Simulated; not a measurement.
# Pt4Zr4Ge4, r2SCAN: a self-consistent calculation at fixed positions

Program: an electronic-structure code (development build), plane waves with its own PAW datasets. The cell is disordered. It was generated, and needn't be a real material.

## Input

Lengths are in Å, energies in eV and positions fractional. Keys for the starting density, mixing and convergence are left out.

```yaml
crystal:
  lattice:
    - [5.10425, 0.162505, 0.590811]
    - [-0.984521, 6.445442, 0.694106]
    - [-0.650025, -0.015372, 6.423714]
  atoms:
    - { symbol: Pt, position: [0.420331, 0.217439, 0.195229] }
    - { symbol: Pt, position: [0.969331, 0.035258, 0.183638] }
    - { symbol: Pt, position: [0.969434, 0.617222, 0.845311] }
    - { symbol: Pt, position: [0.283003, 0.49166, 0.596335] }
    - { symbol: Zr, position: [0.198405, 0.936587, 0.561949] }
    - { symbol: Zr, position: [0.495396, 0.809792, 0.179782] }
    - { symbol: Zr, position: [0.776502, 0.220003, 0.505415] }
    - { symbol: Zr, position: [0.9741, 0.612281, 0.268741] }
    - { symbol: Ge, position: [0.073096, 0.21365, 0.83978] }
    - { symbol: Ge, position: [0.593841, 0.356539, 0.846024] }
    - { symbol: Ge, position: [0.746999, 0.938145, 0.826569] }
    - { symbol: Ge, position: [0.681926, 0.723267, 0.566903] }
kpoints:
  mp_grid: { grid: [4, 3, 3], shift: [0.0, 0.5, 0.0] }
magnetization:
  spin_polarized: false
scf:
  occupations: { method: fermi_dirac }
  lower_state_search: "off"
hamiltonian:
  pseudopotentials: { kind: paw }
  xc: r2scan
basis:
  ecutwfc: 500
```

## Result

- Free energy: -84140.0935 eV per cell, -7011.6745 eV per atom (its zero depends on the PAW datasets)
- Energy extrapolated to zero smearing: -84139.9408 eV per cell
- Valence electrons: 176
- k-points at the start of the run: 19
- Spin: not polarised

Electrons near each atom are the smooth valence density's integral over a sphere (radii in Å: Pt 1.40, Zr 1.40, Ge 1.40). The spheres may overlap, only waves up to 11 Å⁻¹ are summed, and the values aren't ionic charges.

| Atom | Electrons |
|---|---|
| Pt 1 | 17.14 |
| Pt 2 | 17.35 |
| Pt 3 | 17.38 |
| Pt 4 | 17.36 |
| Zr 5 | 10.14 |
| Zr 6 | 10.18 |
| Zr 7 | 10.31 |
| Zr 8 | 10.28 |
| Ge 9 | 13.53 |
| Ge 10 | 13.37 |
| Ge 11 | 13.60 |
| Ge 12 | 13.60 |

Long-wave Fourier components of the smooth valence density, as the integral over the cell of the density times exp(-iG·r), in electrons:

| h k l | d, Å | Re | Im |
|---|---|---|---|
| 0 1 0 | 6.473 | 2.87 | -4.36 |
| 0 0 1 | 6.409 | -0.24 | 15.3 |
| 1 0 0 | 5.110 | 13.0 | 9.89 |
| 0 1 1 | 4.856 | 6.50 | -33.0 |
| 0 1 -1 | 4.303 | 13.0 | 8.68 |
| 1 -1 0 | 4.240 | 18.5 | 1.56 |
| 1 0 1 | 4.050 | -2.29 | 14.5 |
| 1 0 -1 | 3.944 | 17.0 | -0.69 |
| 1 1 0 | 3.815 | -6.55 | 17.5 |
| 1 -1 -1 | 3.632 | 12.4 | -12.1 |
| 1 -1 1 | 3.448 | -8.49 | -7.27 |
| 1 1 1 | 3.418 | -10.3 | 1.89 |
| 0 2 0 | 3.236 | -6.41 | -10.6 |
| 0 0 2 | 3.204 | -23.0 | -4.86 |

This state isn't known to be the ground state.
